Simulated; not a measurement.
# SnNiCu2, a composed functional: a self-consistent calculation at fixed positions

Program: an electronic-structure code (development build), plane waves with its own PAW datasets. The cell matches entry 1525227 of the Crystallography Open Database, at 0.989 times its volume per atom.

## Input

Lengths are in Å, energies in eV and positions fractional. Keys for the starting density, mixing and convergence are left out.

```yaml
crystal:
  lattice:
    - [0.0, 2.97126351, 2.97126351]
    - [2.97126351, 0.0, 2.97126351]
    - [2.97126351, 2.97126351, 0.0]
  atoms:
    - { symbol: Sn, position: [0.0, 0.0, 0.0] }
    - { symbol: Ni, position: [0.5, 0.5, 0.5] }
    - { symbol: Cu, position: [0.25, 0.25, 0.25] }
    - { symbol: Cu, position: [0.75, 0.75, 0.75] }
kpoints:
  mp_grid: { grid: [5, 5, 5], shift: [0.0, 0.0, 0.0] }
magnetization:
  spin_polarized: false
scf:
  occupations: { method: fermi_dirac }
  lower_state_search: "off"
hamiltonian:
  pseudopotentials: { kind: paw }
  xc: { exchange: r2scan, correlation: pbe }
basis:
  ecutwfc: 500
```

## Result

- Free energy: -25143.9805 eV per cell, -6285.9951 eV per atom (its zero depends on the PAW datasets)
- Energy extrapolated to zero smearing: -25143.9445 eV per cell
- Valence electrons: 70
- k-points at the start of the run: 10
- Spin: not polarised

Electrons near each atom are the smooth valence density's integral over a sphere (radii in Å: Sn 1.40, Ni 1.38, Cu 1.40). The spheres may overlap, only waves up to 11 Å⁻¹ are summed, and the values aren't ionic charges.

| Atom | Electrons |
|---|---|
| Sn 1 | 12.62 |
| Ni 2 | 17.86 |
| Cu 3 | 18.99 |
| Cu 4 | 18.99 |

Long-wave Fourier components of the smooth valence density, as its integral over the cell times exp(-iG·r), in electrons:

| h k l | d, Å | Re | Im |
|---|---|---|---|
| 0 0 1 | 3.431 | -5.45 | 0.00 |
| 0 1 0 | 3.431 | -5.45 | 0.00 |
| 1 0 0 | 3.431 | -5.45 | 0.00 |
| 1 1 1 | 3.431 | -5.45 | 0.00 |
| 0 1 1 | 2.971 | -7.37 | 0.00 |
| 1 0 1 | 2.971 | -7.37 | 0.00 |
| 1 1 0 | 2.971 | -7.37 | 0.00 |
| 0 1 -1 | 2.101 | 40.1 | 0.00 |
| 1 0 -1 | 2.101 | 40.1 | 0.00 |
| 1 1 2 | 2.101 | 40.1 | 0.00 |
| 1 -1 0 | 2.101 | 40.1 | 0.00 |
| 1 2 1 | 2.101 | 40.1 | 0.00 |
| 2 1 1 | 2.101 | 40.1 | 0.00 |
| 0 1 2 | 1.792 | -5.09 | 0.00 |

This state isn't known to be the ground state.
